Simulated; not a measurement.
# In4Au2Eu2, PBE: a self-consistent calculation at fixed positions

Program: an electronic-structure code (development build), plane waves with its own PAW datasets. The cell is a slab in vacuum. It was generated, and needn't be a real material.

## Input

Lengths are in Å, energies in eV and positions fractional. Keys for the starting density, mixing and convergence are left out.

```yaml
crystal:
  lattice:
    - [5.775489, 0.0, 0.0]
    - [1.982994, -4.290109, 0.0]
    - [0.0, 0.0, 19.646358]
  atoms:
    - { symbol: In, position: [0.234689, 0.391886, 0.111212] }
    - { symbol: In, position: [0.718096, 0.693584, 0.28727] }
    - { symbol: In, position: [0.71718, 0.616175, 0.145324] }
    - { symbol: In, position: [0.254421, 0.382255, 0.342563] }
    - { symbol: Au, position: [0.424921, 0.798413, 0.04097] }
    - { symbol: Au, position: [0.546315, 0.310275, 0.21636] }
    - { symbol: Eu, position: [0.822437, 0.033547, 0.038089] }
    - { symbol: Eu, position: [0.128894, 0.010083, 0.233445] }
kpoints:
  mp_grid: { grid: [4, 4, 1], shift: [0.5, 0.0, 0.0] }
magnetization:
  spin_polarized: false
scf:
  occupations: { method: fermi_dirac }
  lower_state_search: "off"
hamiltonian:
  pseudopotentials: { kind: paw }
  xc: pbe
basis:
  ecutwfc: 420
```

## Result

- Free energy: -66210.2079 eV per cell, -8276.2760 eV per atom (its zero depends on the PAW datasets)
- Energy extrapolated to zero smearing: -66209.2926 eV per cell
- Valence electrons: 124
- k-points at the start of the run: 8
- Spin: not polarised

Electrons near each atom are the smooth valence density's integral over a sphere (radii in Å: In 1.40, Au 1.40, Eu 1.40). The spheres may overlap, only waves up to 11 Å⁻¹ are summed, and the values aren't ionic charges.

| Atom | Electrons |
|---|---|
| In 1 | 11.58 |
| In 2 | 11.51 |
| In 3 | 11.79 |
| In 4 | 11.38 |
| Au 5 | 17.90 |
| Au 6 | 18.04 |
| Eu 7 | 14.73 |
| Eu 8 | 14.78 |

Long-wave Fourier components of the smooth valence density, as the integral over the cell of the density times exp(-iG·r), in electrons:

| h k l | d, Å | Re | Im |
|---|---|---|---|
| 0 0 1 | 19.646 | 47.7 | -85.3 |
| 0 0 2 | 9.823 | -18.9 | -34.1 |
| 0 0 3 | 6.549 | 11.0 | -1.55 |
| 1 0 0 | 5.242 | -18.1 | -0.88 |
| 1 0 1 | 5.065 | -11.7 | 17.3 |
| 1 0 -1 | 5.065 | -8.72 | -5.01 |
| 0 0 4 | 4.912 | 18.6 | -21.6 |
| 1 0 2 | 4.625 | 6.61 | 8.24 |
| 1 0 -2 | 4.625 | -6.01 | -7.93 |
| 1 1 0 | 4.327 | 0.95 | -2.17 |
| 0 1 0 | 4.290 | -1.95 | -0.01 |
| 1 1 1 | 4.226 | 9.11 | -3.79 |
| 1 1 -1 | 4.226 | 10.1 | -8.06 |
| 0 1 1 | 4.191 | 3.77 | 17.7 |

This state isn't known to be the ground state. Spin polarisation was switched off, and a magnetic state may lie much lower.
